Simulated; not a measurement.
# Ba2P2Ag2O4YClBi2, RPBE: a self-consistent calculation at fixed positions

Program: an electronic-structure code (development build), plane waves with its own PAW datasets. The cell is a stack of two films. It was generated, and needn't be a real material.

## Input

Lengths are in Å, energies in eV and positions fractional. Keys for the starting density, mixing and convergence are left out.

```yaml
crystal:
  lattice:
    - [4.282513, -0.082102, -0.017418]
    - [-0.174262, 8.920123, 0.104023]
    - [-0.034398, 0.096784, 8.395932]
  atoms:
    - { symbol: Ba, position: [0.628771, 0.792081, 0.060712] }
    - { symbol: Ba, position: [0.658485, 0.301439, 0.120236] }
    - { symbol: P, position: [0.145471, 0.045023, 0.243368] }
    - { symbol: P, position: [0.667376, 0.568642, 0.401448] }
    - { symbol: Ag, position: [0.113622, 0.521281, 0.273296] }
    - { symbol: Ag, position: [0.640147, 0.015922, 0.421055] }
    - { symbol: O, position: [0.463345, 0.899539, 0.612088] }
    - { symbol: O, position: [0.920682, 0.958712, 0.86152] }
    - { symbol: O, position: [0.421985, 0.23175, 0.594681] }
    - { symbol: O, position: [0.941422, 0.232101, 0.855939] }
    - { symbol: "Y", position: [0.477741, 0.077973, 0.845651] }
    - { symbol: Cl, position: [0.464076, 0.549863, 0.837496] }
    - { symbol: Bi, position: [0.921669, 0.775974, 0.634123] }
    - { symbol: Bi, position: [0.963455, 0.351907, 0.663068] }
kpoints:
  mp_grid: { grid: [4, 2, 2], shift: [0.0, 0.5, 0.0] }
magnetization:
  spin_polarized: false
scf:
  occupations: { method: fermi_dirac }
  lower_state_search: "off"
hamiltonian:
  pseudopotentials: { kind: paw }
  xc: rpbe
basis:
  ecutwfc: 420
```

## Result

- Free energy: -60675.8136 eV per cell, -4333.9867 eV per atom (its zero depends on the PAW datasets)
- Energy extrapolated to zero smearing: -60675.7815 eV per cell
- Valence electrons: 140
- k-points at the start of the run: 8
- Spin: not polarised

Electrons near each atom are the smooth valence density's integral over a sphere (radii in Å: Ba 1.40, P 1.39, Ag 1.40, O 0.95, Y 1.40, Cl 1.28, Bi 1.40). The spheres may overlap, only waves up to 11 Å⁻¹ are summed, and the values aren't ionic charges.

| Atom | Electrons |
|---|---|
| Ba 1 | 7.42 |
| Ba 2 | 7.43 |
| P 3 | 4.29 |
| P 4 | 4.53 |
| Ag 5 | 18.22 |
| Ag 6 | 18.13 |
| O 7 | 5.60 |
| O 8 | 5.62 |
| O 9 | 5.50 |
| O 10 | 5.76 |
| Y 11 | 8.83 |
| Cl 12 | 6.24 |
| Bi 13 | 12.61 |
| Bi 14 | 12.88 |

Long-wave Fourier components of the smooth valence density, as its integral over the cell times exp(-iG·r), in electrons:

| h k l | d, Å | Re | Im |
|---|---|---|---|
| 0 1 0 | 8.913 | 8.17 | -5.43 |
| 0 0 1 | 8.394 | -17.1 | 8.85 |
| 0 1 1 | 6.182 | -0.70 | 8.98 |
| 0 1 -1 | 6.042 | -9.97 | -15.9 |
| 0 2 0 | 4.457 | 16.5 | 4.90 |
| 1 0 0 | 4.280 | 2.59 | 16.8 |
| 0 0 2 | 4.197 | -14.3 | 2.37 |
| 0 2 1 | 3.974 | -20.7 | -29.6 |
| 1 -1 0 | 3.918 | -20.5 | 15.8 |
| 0 2 -1 | 3.899 | 3.51 | 21.2 |
| 0 1 2 | 3.831 | 25.6 | 16.1 |
| 1 0 -1 | 3.825 | 5.09 | -6.19 |
| 1 1 0 | 3.801 | -24.7 | 17.9 |
| 1 0 1 | 3.801 | -6.15 | -1.39 |

This state isn't known to be the ground state.
